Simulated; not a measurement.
# PbCs2Cl6, a composed functional: a self-consistent calculation at fixed positions

Program: an electronic-structure code (development build), plane waves with its own PAW datasets. The cell is disordered. It was generated, and needn't be a real material.

## Input

Lengths are in Å, energies in eV and positions fractional. Keys for the starting density, mixing and convergence are left out.

```yaml
crystal:
  lattice:
    - [6.332877, -0.014867, 0.333387]
    - [0.320534, 6.848515, 0.696087]
    - [-0.062889, -0.737478, 7.227781]
  atoms:
    - { symbol: Pb, position: [0.494554, 0.199111, 0.313336] }
    - { symbol: Cs, position: [0.008303, 0.88846, 0.398812] }
    - { symbol: Cs, position: [0.707653, 0.547685, 0.885341] }
    - { symbol: Cl, position: [0.489202, 0.992557, 0.69862] }
    - { symbol: Cl, position: [0.880416, 0.042804, 0.864541] }
    - { symbol: Cl, position: [0.190694, 0.307321, 0.627652] }
    - { symbol: Cl, position: [0.254246, 0.110109, 0.990339] }
    - { symbol: Cl, position: [0.865051, 0.395936, 0.424519] }
    - { symbol: Cl, position: [0.158078, 0.444962, 0.157768] }
kpoints:
  mp_grid: { grid: [3, 3, 3], shift: [0.5, 0.0, 0.0] }
magnetization:
  spin_polarized: false
scf:
  occupations: { method: fermi_dirac }
  lower_state_search: "off"
hamiltonian:
  pseudopotentials: { kind: paw }
  xc: { exchange: rpw86, correlation: pbe }
basis:
  ecutwfc: 420
```

## Result

- Free energy: -30018.8408 eV per cell, -3335.4268 eV per atom (its zero depends on the PAW datasets)
- Energy extrapolated to zero smearing: -30018.7160 eV per cell
- Valence electrons: 74
- k-points at the start of the run: 14
- Spin: not polarised

Electrons near each atom are the smooth valence density's integral over a sphere (radii in Å: Pb 1.40, Cs 1.40, Cl 1.28). The spheres may overlap, only waves up to 11 Å⁻¹ are summed, and the values aren't ionic charges.

| Atom | Electrons |
|---|---|
| Pb 1 | 11.75 |
| Cs 2 | 6.66 |
| Cs 3 | 6.65 |
| Cl 4 | 6.09 |
| Cl 5 | 6.08 |
| Cl 6 | 6.12 |
| Cl 7 | 6.09 |
| Cl 8 | 6.16 |
| Cl 9 | 6.16 |

Long-wave Fourier components of the smooth valence density, as the integral over the cell of the density times exp(-iG·r), in electrons:

| h k l | d, Å | Re | Im |
|---|---|---|---|
| 0 0 1 | 7.258 | -3.19 | -3.14 |
| 0 1 0 | 6.883 | 6.35 | -21.8 |
| 1 0 0 | 6.328 | 1.08 | -2.80 |
| 0 1 -1 | 5.002 | 6.01 | -1.87 |
| 0 1 1 | 4.987 | -7.10 | 8.45 |
| 1 0 1 | 4.877 | -4.88 | -0.67 |
| 1 1 0 | 4.778 | -13.4 | 3.28 |
| 1 0 -1 | 4.669 | 4.25 | -1.53 |
| 1 -1 0 | 4.548 | 2.05 | -9.89 |
| 1 1 1 | 4.049 | 13.1 | -6.08 |
| 1 1 -1 | 3.935 | -11.1 | -4.16 |
| 1 -1 1 | 3.913 | -1.94 | 8.38 |
| 1 -1 -1 | 3.797 | 16.0 | -1.90 |
| 0 0 2 | 3.629 | -3.33 | 11.5 |

This state isn't known to be the ground state.
